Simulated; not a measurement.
# Se2Ca2Si2, r2SCAN: a self-consistent calculation at fixed positions

Program: an electronic-structure code (development build), plane waves with its own PAW datasets. The cell is a known structure type with other elements put in, at an estimated volume. It was generated, and needn't be a real material.

## Input

Lengths are in Å, energies in eV and positions fractional. Keys for the starting density, mixing and convergence are left out.

```yaml
crystal:
  lattice:
    - [4.260632, 0.0, 0.0]
    - [0.0, 4.260632, 0.0]
    - [0.0, 0.0, 7.087197]
  atoms:
    - { symbol: Se, position: [0.25, 0.25, 0.723] }
    - { symbol: Se, position: [0.75, 0.75, 0.277] }
    - { symbol: Ca, position: [0.25, 0.25, 0.151] }
    - { symbol: Ca, position: [0.75, 0.75, 0.849] }
    - { symbol: Si, position: [0.75, 0.25, 0.5] }
    - { symbol: Si, position: [0.25, 0.75, 0.5] }
kpoints:
  mp_grid: { grid: [4, 4, 3], shift: [0.5, 0.5, 0.5] }
magnetization:
  spin_polarized: false
scf:
  occupations: { method: fermi_dirac }
  lower_state_search: "off"
hamiltonian:
  pseudopotentials: { kind: paw }
  xc: r2scan
basis:
  ecutwfc: 500
```

## Result

- Free energy: -15878.1626 eV per cell, -2646.3604 eV per atom (its zero depends on the PAW datasets)
- Energy extrapolated to zero smearing: -15878.0758 eV per cell
- Valence electrons: 60
- k-points at the start of the run: 6
- Spin: not polarised

Electrons near each atom are the smooth valence density's integral over a sphere (radii in Å: Se 1.40, Ca 1.40, Si 1.40). The spheres may overlap, only waves up to 11 Å⁻¹ are summed, and the values aren't ionic charges.

| Atom | Electrons |
|---|---|
| Se 1 | 15.17 |
| Se 2 | 15.17 |
| Ca 3 | 8.46 |
| Ca 4 | 8.46 |
| Si 5 | 3.16 |
| Si 6 | 3.16 |

Long-wave Fourier components of the smooth valence density, as its integral over the cell times exp(-iG·r), in electrons:

| h k l | d, Å | Re | Im |
|---|---|---|---|
| 0 0 1 | 7.087 | -1.24 | 0.00 |
| 0 1 1 | 3.652 | 13.5 | 0.00 |
| 0 1 -1 | 3.652 | -13.5 | 0.00 |
| 1 0 1 | 3.652 | 13.5 | 0.00 |
| 1 0 -1 | 3.652 | -13.5 | 0.00 |
| 0 0 2 | 3.544 | -23.6 | 0.00 |
| 1 1 0 | 3.013 | -31.0 | 0.00 |
| 1 -1 0 | 3.013 | 31.0 | 0.00 |
| 1 1 1 | 2.773 | -4.18 | 0.00 |
| 1 1 -1 | 2.773 | -4.18 | 0.00 |
| 1 -1 1 | 2.773 | 4.18 | 0.00 |
| 1 -1 -1 | 2.773 | 4.18 | 0.00 |
| 0 1 2 | 2.724 | -16.3 | 0.00 |
| 0 1 -2 | 2.724 | 16.3 | 0.00 |

This state isn't known to be the ground state.
